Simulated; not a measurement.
# F3Mo2, r2SCAN with spin-orbit coupling: a self-consistent calculation at fixed positions

Program: an electronic-structure code (development build), plane waves with its own PAW datasets. The cell is a crystal's, with a point defect. It was generated, and needn't be a real material.

## Input

Lengths are in Å, energies in eV and positions fractional. Keys for the starting density, mixing and convergence are left out.

```yaml
crystal:
  lattice:
    - [3.910782, 0.051012, 0.001795]
    - [0.051012, 3.763981, 0.014218]
    - [0.001795, 0.014218, 3.806191]
  atoms:
    - { symbol: F, position: [0.502873, 0.990414, 0.993393] }
    - { symbol: F, position: [0.995403, 0.496662, 0.996332] }
    - { symbol: Mo, position: [0.999941, 0.006467, 0.506204], spin: 2, spin_axis: [-0.35435, -0.58627, 0.72851] }
    - { symbol: Mo, position: [0.516682, 0.50448, 0.511964], spin: 2, spin_axis: [-0.35435, -0.58627, 0.72851] }
    - { symbol: F, position: [0.987256, 0.000423, 0.006557] }
kpoints:
  mp_grid: { grid: [5, 5, 5], shift: [0.0, 0.5, 0.0] }
magnetization:
  noncollinear: true
  spin_orbit: true
scf:
  occupations: { method: fermi_dirac }
hamiltonian:
  pseudopotentials: { kind: paw_fr }
  xc: r2scan
basis:
  ecutwfc: 500
```

## Result

- Free energy: -12343.8407 eV per cell, -2468.7681 eV per atom (its zero depends on the PAW datasets)
- Energy extrapolated to zero smearing: -12343.7899 eV per cell
- Valence electrons: 49
- k-points at the start of the run: 125
- Spin: spinor wavefunctions
- Total spin moment of the cell: about (-0.3, -0.6, 0.7) μB

Electrons near each atom are the smooth valence density's integral over a sphere (radii in Å: F 0.96, Mo 1.40). The spheres may overlap, only waves up to 11 Å⁻¹ are summed, and the values aren't ionic charges. The spin moments are the program's own, under a smooth weight round each atom that overlaps its neighbours', so an atom can show some of a neighbour's spin and they needn't add up to the total.

| Atom | Electrons | Spin moment (x, y, z), μB |
|---|---|---|
| F 1 | 6.74 | -0.01, -0.02, 0.02 |
| F 2 | 6.76 | -0.02, -0.03, 0.03 |
| Mo 3 | 12.98 | 0.48, 0.80, -0.99 |
| Mo 4 | 12.44 | -0.70, -1.16, 1.44 |
| F 5 | 6.98 | 0.06, 0.10, -0.13 |

Long-wave Fourier components of the smooth valence density, as its integral over the cell times exp(-iG·r), in electrons:

| h k l | d, Å | Re | Im |
|---|---|---|---|
| 1 0 0 | 3.910 | 6.05 | 1.79 |
| 0 0 1 | 3.806 | -0.88 | 1.20 |
| 0 1 0 | 3.763 | 5.93 | 0.10 |
| 1 1 0 | 2.748 | 8.46 | -1.28 |
| 1 0 1 | 2.728 | 5.14 | -0.70 |
| 1 0 -1 | 2.726 | 5.23 | 0.43 |
| 0 1 1 | 2.686 | 5.16 | -0.09 |
| 1 -1 0 | 2.676 | 8.11 | 0.53 |
| 0 1 -1 | 2.666 | 5.17 | 0.65 |
| 1 1 1 | 2.234 | -15.0 | 0.98 |
| 1 1 -1 | 2.222 | -15.1 | 0.69 |
| 1 -1 -1 | 2.194 | -14.7 | 0.71 |
| 1 -1 1 | 2.184 | -14.6 | 0.98 |
| 2 0 0 | 1.955 | 19.8 | -0.15 |

This state isn't known to be the ground state.
